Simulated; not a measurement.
# TaMoF6, PBEsol +U: a self-consistent calculation at fixed positions

Program: an electronic-structure code (development build), plane waves with its own PAW datasets. The cell is a known structure type with other elements put in, at an estimated volume. It was generated, and needn't be a real material.

## Input

Lengths are in Å, energies in eV and positions fractional. Keys for the starting density, mixing and convergence are left out.

```yaml
crystal:
  lattice:
    - [0.0, 5.579982, 0.0]
    - [5.579982, 0.0, 0.0]
    - [2.789991, 2.789991, -4.256849]
  atoms:
    - { symbol: Ta, position: [0.0, 0.0, 0.0] }
    - { symbol: Mo, position: [0.5, 0.5, 0.0] }
    - { symbol: F, position: [0.244, 0.244, 0.0] }
    - { symbol: F, position: [0.244, 0.756, 0.0] }
    - { symbol: F, position: [0.756, 0.756, 0.0] }
    - { symbol: F, position: [0.756, 0.244, 0.0] }
    - { symbol: F, position: [0.216, 0.216, 0.568] }
    - { symbol: F, position: [0.784, 0.784, 0.432] }
kpoints:
  mp_grid: { grid: [4, 4, 4], shift: [0.0, 0.0, 0.5] }
magnetization:
  spin_polarized: true
scf:
  occupations: { method: methfessel_paxton, width: 0.0206 }
hamiltonian:
  pseudopotentials: { kind: paw }
  xc: pbesol
  hubbard:
    projectors: all-electron-ortho-atomic
    sites:
      - { species: Mo, l: d, u_eff: 2.51 }
      - { species: F, l: p, u_eff: 0.0 }
    v: [{ species: [Mo, F], l: [d, p], v: 0.41, r_cut: 2.424 }]
basis:
  ecutwfc: 420
```

## Result

- Free energy: -19506.4171 eV per cell, -2438.3021 eV per atom (its zero depends on the PAW datasets)
- Energy extrapolated to zero smearing: -19506.4172 eV per cell
- Valence electrons: 69
- k-points at the start of the run: 32 (the crystal's symmetry wasn't imposed)
- Spin: collinear
- Total spin moment of the cell: about 3.0 μB

Electrons near each atom are the smooth valence density's integral over a sphere (radii in Å: Ta 1.40, Mo 1.40, F 0.96). The spheres may overlap, only waves up to 11 Å⁻¹ are summed, and the values aren't ionic charges. The spin moments are the program's own, from other spheres that don't overlap.

| Atom | Electrons | Spin moment, μB |
|---|---|---|
| Ta 1 | 12.60 | -0.27 |
| Mo 2 | 12.79 | 1.99 |
| F 3 | 6.81 | 0.00 |
| F 4 | 6.81 | 0.00 |
| F 5 | 6.81 | 0.00 |
| F 6 | 6.81 | 0.00 |
| F 7 | 6.79 | 0.04 |
| F 8 | 6.79 | 0.04 |

Long-wave Fourier components of the smooth valence density, as its integral over the cell times exp(-iG·r), in electrons:

| h k l | d, Å | Re | Im |
|---|---|---|---|
| 0 1 0 | 4.667 | 2.33 | 0.00 |
| 0 1 1 | 4.667 | 2.33 | 0.00 |
| 1 0 0 | 4.667 | 2.33 | 0.00 |
| 1 0 1 | 4.667 | 2.33 | 0.00 |
| 0 0 1 | 4.257 | 32.3 | 0.00 |
| 1 1 1 | 3.946 | 30.2 | 0.00 |
| 1 -1 0 | 3.946 | 30.2 | 0.00 |
| 1 1 0 | 2.894 | 3.99 | 0.00 |
| 1 1 2 | 2.894 | 3.99 | 0.00 |
| 1 -1 1 | 2.894 | 3.99 | 0.00 |
| 1 -1 -1 | 2.894 | 3.99 | 0.00 |
| 0 2 1 | 2.790 | 2.83 | 0.00 |
| 2 0 1 | 2.790 | 2.83 | 0.00 |
| 0 1 2 | 2.530 | -6.15 | 0.00 |

This state isn't known to be the ground state.
